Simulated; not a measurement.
# K4Pd2Cl7, PBE: a self-consistent calculation at fixed positions

Program: an electronic-structure code (development build), plane waves with its own PAW datasets. The cell is a crystal's, with a point defect. It was generated, and needn't be a real material.

## Input

Lengths are in Å, energies in eV and positions fractional. Keys for the starting density, mixing and convergence are left out.

```yaml
crystal:
  lattice:
    - [7.101367, 0.106702, -0.087062]
    - [0.055998, 6.979759, 3.84615]
    - [-0.157406, -7.122343, 4.090977]
  atoms:
    - { symbol: K, position: [0.000387, 0.506456, 0.999246] }
    - { symbol: K, position: [0.987759, 0.003747, 0.492915] }
    - { symbol: K, position: [0.5122, 0.2438, 0.231862] }
    - { symbol: K, position: [0.493044, 0.759326, 0.754726] }
    - { symbol: Pd, position: [0.015188, 0.014329, 0.014894] }
    - { symbol: Pd, position: [0.987319, 0.518028, 0.499797] }
    - { symbol: Cl, position: [0.230147, 0.61041, 0.365934] }
    - { symbol: Cl, position: [0.238167, 0.115408, 0.899687] }
    - { symbol: Cl, position: [0.776343, 0.60659, 0.397288] }
    - { symbol: Cl, position: [0.746216, 0.10987, 0.876862] }
    - { symbol: Cl, position: [0.782801, 0.887133, 0.110304] }
    - { symbol: Cl, position: [0.239286, 0.887363, 0.119596] }
    - { symbol: Cl, position: [0.250296, 0.370916, 0.616513] }
kpoints:
  mp_grid: { grid: [3, 3, 3], shift: [0.5, 0.0, 0.0] }
magnetization:
  spin_polarized: false
scf:
  occupations: { method: fermi_dirac }
  lower_state_search: "off"
hamiltonian:
  pseudopotentials: { kind: paw }
  xc: pbe
basis:
  ecutwfc: 420
```

## Result

- Free energy: -27669.0835 eV per cell, -2128.3910 eV per atom (its zero depends on the PAW datasets)
- Energy extrapolated to zero smearing: -27669.0142 eV per cell
- Valence electrons: 121
- k-points at the start of the run: 14
- Spin: not polarised

Electrons near each atom are the smooth valence density's integral over a sphere (radii in Å: K 1.40, Pd 1.40, Cl 1.28). The spheres may overlap, only waves up to 11 Å⁻¹ are summed, and the values aren't ionic charges.

| Atom | Electrons |
|---|---|
| K 1 | 7.82 |
| K 2 | 7.82 |
| K 3 | 7.84 |
| K 4 | 7.83 |
| Pd 5 | 17.43 |
| Pd 6 | 17.55 |
| Cl 7 | 6.22 |
| Cl 8 | 6.30 |
| Cl 9 | 6.59 |
| Cl 10 | 6.21 |
| Cl 11 | 6.28 |
| Cl 12 | 6.28 |
| Cl 13 | 6.20 |

Long-wave Fourier components of the smooth valence density, as its integral over the cell times exp(-iG·r), in electrons:

| h k l | d, Å | Re | Im |
|---|---|---|---|
| 1 0 0 | 7.097 | 36.6 | -6.00 |
| 0 1 -1 | 7.045 | 38.6 | -7.84 |
| 0 0 1 | 7.017 | 6.06 | -6.29 |
| 0 1 0 | 6.811 | 5.66 | 3.84 |
| 1 0 -1 | 5.083 | -3.70 | 3.71 |
| 1 1 -1 | 5.075 | 8.86 | -0.25 |
| 1 -1 0 | 4.931 | 2.79 | -0.46 |
| 1 -1 1 | 4.928 | -2.86 | 0.78 |
| 1 0 1 | 4.902 | 1.80 | -3.63 |
| 1 1 0 | 4.898 | -4.06 | 4.09 |
| 0 1 -2 | 4.104 | -0.67 | 6.50 |
| 0 2 -1 | 3.981 | -1.29 | 6.62 |
| 0 1 1 | 3.966 | 35.7 | -3.57 |
| 1 1 -2 | 3.614 | -7.10 | -2.37 |

This state isn't known to be the ground state.
